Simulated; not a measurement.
# Cu2S2, PBE +U: a self-consistent calculation at fixed positions

Program: an electronic-structure code (development build), plane waves with its own PAW datasets. The cell is a known structure type with other elements put in, at an estimated volume. It was generated, and needn't be a real material.

## Input

Lengths are in Å, energies in eV and positions fractional. Keys for the starting density, mixing and convergence are left out.

```yaml
crystal:
  lattice:
    - [4.98211237, 2.49105619, 2.49105619]
    - [2.49105619, 4.98211237, 2.49105619]
    - [2.49105619, 2.49105619, 4.98211237]
  atoms:
    - { symbol: Cu, position: [0.0, 0.0, 0.0], spin: 1.0 }
    - { symbol: Cu, position: [0.5, 0.5, 0.5], spin: 1.0 }
    - { symbol: S, position: [0.25, 0.25, 0.25] }
    - { symbol: S, position: [0.75, 0.75, 0.75] }
kpoints:
  mp_grid: { grid: [6, 6, 6], shift: [0.5, 0.5, 0.5] }
magnetization:
  spin_polarized: true
scf:
  occupations: { method: fermi_dirac, width: 0.043 }
hamiltonian:
  pseudopotentials: { kind: paw }
  xc: pbe
  hubbard:
    projectors: all-electron-ortho-atomic
    sites: [{ species: Cu, l: d, u_eff: 4.3 }]
basis:
  ecutwfc: 420
```

## Result

- Free energy: -15053.3770 eV per cell, -3763.3443 eV per atom (its zero depends on the PAW datasets)
- Energy extrapolated to zero smearing: -15053.3691 eV per cell
- Valence electrons: 50
- k-points at the start of the run: 28
- Spin: collinear, with every site's spin moment under 0.01 μB

Electrons near each atom are the smooth valence density's integral over a sphere (radii in Å: Cu 1.40, S 1.32). The spheres may overlap, only waves up to 11 Å⁻¹ are summed, and the values aren't ionic charges.

| Atom | Electrons |
|---|---|
| Cu 1 | 18.57 |
| Cu 2 | 18.57 |
| S 3 | 5.28 |
| S 4 | 5.28 |

Long-wave Fourier components of the smooth valence density, as its integral over the cell times exp(-iG·r), in electrons:

| h k l | d, Å | Re | Im |
|---|---|---|---|
| 2 2 2 | 2.876 | 23.7 | 0.00 |
| 0 1 1 | 2.876 | 23.8 | 0.00 |
| 1 0 1 | 2.876 | 23.8 | 0.00 |
| 1 1 0 | 2.876 | 23.8 | 0.00 |
| 1 1 2 | 2.491 | 29.9 | 0.00 |
| 1 2 1 | 2.491 | 29.9 | 0.00 |
| 2 1 1 | 2.491 | 29.9 | 0.00 |
| 2 3 3 | 1.761 | 21.2 | 0.00 |
| 3 2 3 | 1.761 | 21.2 | 0.00 |
| 3 3 2 | 1.761 | 21.2 | 0.00 |
| 0 1 -1 | 1.761 | 21.2 | 0.00 |
| 1 0 -1 | 1.761 | 21.2 | 0.00 |
| 1 -1 0 | 1.761 | 21.2 | 0.00 |
| 3 4 3 | 1.502 | 17.3 | 0.00 |

This state isn't known to be the ground state.
